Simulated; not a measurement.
# Bi4Os2, a composed functional: a self-consistent calculation at fixed positions

Program: an electronic-structure code (development build), plane waves with its own PAW datasets. The cell is a known structure type with other elements put in, at an estimated volume. It was generated, and needn't be a real material.

## Input

Lengths are in Å, energies in eV and positions fractional. Keys for the starting density, mixing and convergence are left out.

```yaml
crystal:
  lattice:
    - [-3.415902, 3.415902, 3.043784]
    - [3.415902, -3.415902, 3.043784]
    - [3.415902, 3.415902, -3.043784]
  atoms:
    - { symbol: Bi, position: [0.665, 0.165, 0.83] }
    - { symbol: Bi, position: [0.165, 0.335, 0.5] }
    - { symbol: Bi, position: [0.335, 0.835, 0.17] }
    - { symbol: Bi, position: [0.835, 0.665, 0.5] }
    - { symbol: Os, position: [0.25, 0.25, 0.0] }
    - { symbol: Os, position: [0.75, 0.75, 0.0] }
kpoints:
  mp_grid: { grid: [4, 4, 4], shift: [0.5, 0.5, 0.5] }
magnetization:
  spin_polarized: false
scf:
  occupations: { method: fermi_dirac }
  lower_state_search: "off"
hamiltonian:
  pseudopotentials: { kind: paw }
  xc: { exchange: { b88: 0.64, rpbe: 0.36 }, correlation: lyp }
basis:
  ecutwfc: 420
```

## Result

- Free energy: -72456.1313 eV per cell, -12076.0219 eV per atom (its zero depends on the PAW datasets)
- Energy extrapolated to zero smearing: -72456.0567 eV per cell
- Valence electrons: 92
- k-points at the start of the run: 11
- Spin: not polarised

Electrons near each atom are the smooth valence density's integral over a sphere (radii in Å: Bi 1.40, Os 1.40). The spheres may overlap, only waves up to 11 Å⁻¹ are summed, and the values aren't ionic charges.

| Atom | Electrons |
|---|---|
| Bi 1 | 12.89 |
| Bi 2 | 12.89 |
| Bi 3 | 12.89 |
| Bi 4 | 12.89 |
| Os 5 | 14.74 |
| Os 6 | 14.74 |

Long-wave Fourier components of the smooth valence density, as its integral over the cell times exp(-iG·r), in electrons:

| h k l | d, Å | Re | Im |
|---|---|---|---|
| 1 -1 0 | 4.831 | 13.8 | 0.00 |
| 0 0 1 | 4.831 | 13.8 | 0.00 |
| 1 -1 1 | 3.416 | 3.37 | 0.00 |
| 1 -1 -1 | 3.416 | 3.37 | 0.00 |
| 1 1 -1 | 3.044 | 13.4 | 0.00 |
| 0 1 1 | 2.731 | 21.4 | 0.00 |
| 0 1 -2 | 2.731 | -21.4 | 0.00 |
| 1 0 1 | 2.731 | -21.4 | 0.00 |
| 1 0 -2 | 2.731 | 21.4 | 0.00 |
| 1 -2 0 | 2.731 | -21.4 | 0.00 |
| 1 -2 1 | 2.731 | 21.4 | 0.00 |
| 2 -1 0 | 2.731 | 21.4 | 0.00 |
| 2 -1 -1 | 2.731 | -21.4 | 0.00 |
| 0 2 -1 | 2.575 | -22.1 | 0.00 |

This state isn't known to be the ground state.
